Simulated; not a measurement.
# O6PtNa2H6, r2SCAN: a self-consistent calculation at fixed positions

Program: an electronic-structure code (development build), plane waves with its own PAW datasets. The cell is strained, with displaced atoms. It was generated, and needn't be a real material.

## Input

Lengths are in Å, energies in eV and positions fractional. Keys for the starting density, mixing and convergence are left out.

```yaml
crystal:
  lattice:
    - [2.884448, 4.994162, -0.002517]
    - [-2.86153, 4.98093, -0.016745]
    - [0.011603, -0.009069, 4.725194]
  atoms:
    - { symbol: O, position: [0.297257, 0.720354, 0.242646] }
    - { symbol: O, position: [0.979281, 0.303929, 0.246975] }
    - { symbol: O, position: [0.728413, 0.976456, 0.252102] }
    - { symbol: O, position: [0.707781, 0.265823, 0.742986] }
    - { symbol: O, position: [0.026598, 0.711471, 0.744464] }
    - { symbol: O, position: [0.275681, 0.026353, 0.740506] }
    - { symbol: Pt, position: [0.002245, 0.000109, 0.995342] }
    - { symbol: Na, position: [0.331907, 0.3374, 0.009527] }
    - { symbol: Na, position: [0.669911, 0.666875, 0.998382] }
    - { symbol: H, position: [0.342774, 0.799444, 0.399463] }
    - { symbol: H, position: [0.855343, 0.339697, 0.400227] }
    - { symbol: H, position: [0.803017, 0.86097, 0.412029] }
    - { symbol: H, position: [0.645095, 0.197445, 0.601236] }
    - { symbol: H, position: [0.1566, 0.65074, 0.589573] }
    - { symbol: H, position: [0.201219, 0.146289, 0.596889] }
kpoints:
  mp_grid: { grid: [4, 4, 4], shift: [0.0, 0.0, 0.0] }
magnetization:
  spin_polarized: false
scf:
  occupations: { method: fermi_dirac }
  lower_state_search: "off"
hamiltonian:
  pseudopotentials: { kind: paw }
  xc: r2scan
basis:
  ecutwfc: 500
```

## Result

- Free energy: -19022.8527 eV per cell, -1268.1902 eV per atom (its zero depends on the PAW datasets)
- Energy extrapolated to zero smearing: -19022.8527 eV per cell
- Valence electrons: 78
- k-points at the start of the run: 36
- Spin: not polarised

Electrons near each atom are the smooth valence density's integral over a sphere (radii in Å: O 0.95, Pt 1.40, Na 1.40, H 0.66). The spheres may overlap, only waves up to 11 Å⁻¹ are summed, and the values aren't ionic charges.

| Atom | Electrons |
|---|---|
| O 1 | 5.88 |
| O 2 | 5.87 |
| O 3 | 5.88 |
| O 4 | 5.91 |
| O 5 | 5.89 |
| O 6 | 5.92 |
| Pt 7 | 17.35 |
| Na 8 | 8.43 |
| Na 9 | 8.43 |
| H 10 | 1.06 |
| H 11 | 1.07 |
| H 12 | 1.09 |
| H 13 | 1.15 |
| H 14 | 1.03 |
| H 15 | 1.23 |

Long-wave Fourier components of the smooth valence density, as its integral over the cell times exp(-iG·r), in electrons:

| h k l | d, Å | Re | Im |
|---|---|---|---|
| 1 0 0 | 4.989 | 13.6 | -0.35 |
| 1 1 0 | 4.987 | 13.3 | 0.46 |
| 0 1 0 | 4.969 | 13.2 | 0.03 |
| 0 0 1 | 4.725 | 25.7 | 0.00 |
| 1 1 -1 | 3.437 | 6.36 | -1.09 |
| 0 1 -1 | 3.435 | 1.84 | -1.08 |
| 1 0 1 | 3.435 | 6.45 | 0.20 |
| 1 0 -1 | 3.427 | 2.67 | -0.68 |
| 1 1 1 | 3.424 | 2.60 | 0.64 |
| 0 1 1 | 3.414 | 5.85 | 1.71 |
| 2 1 0 | 2.884 | 10.9 | -0.46 |
| 1 -1 0 | 2.873 | 10.6 | 0.35 |
| 1 2 0 | 2.872 | 10.4 | 0.51 |
| 2 0 0 | 2.494 | -5.47 | -0.05 |

This state isn't known to be the ground state.
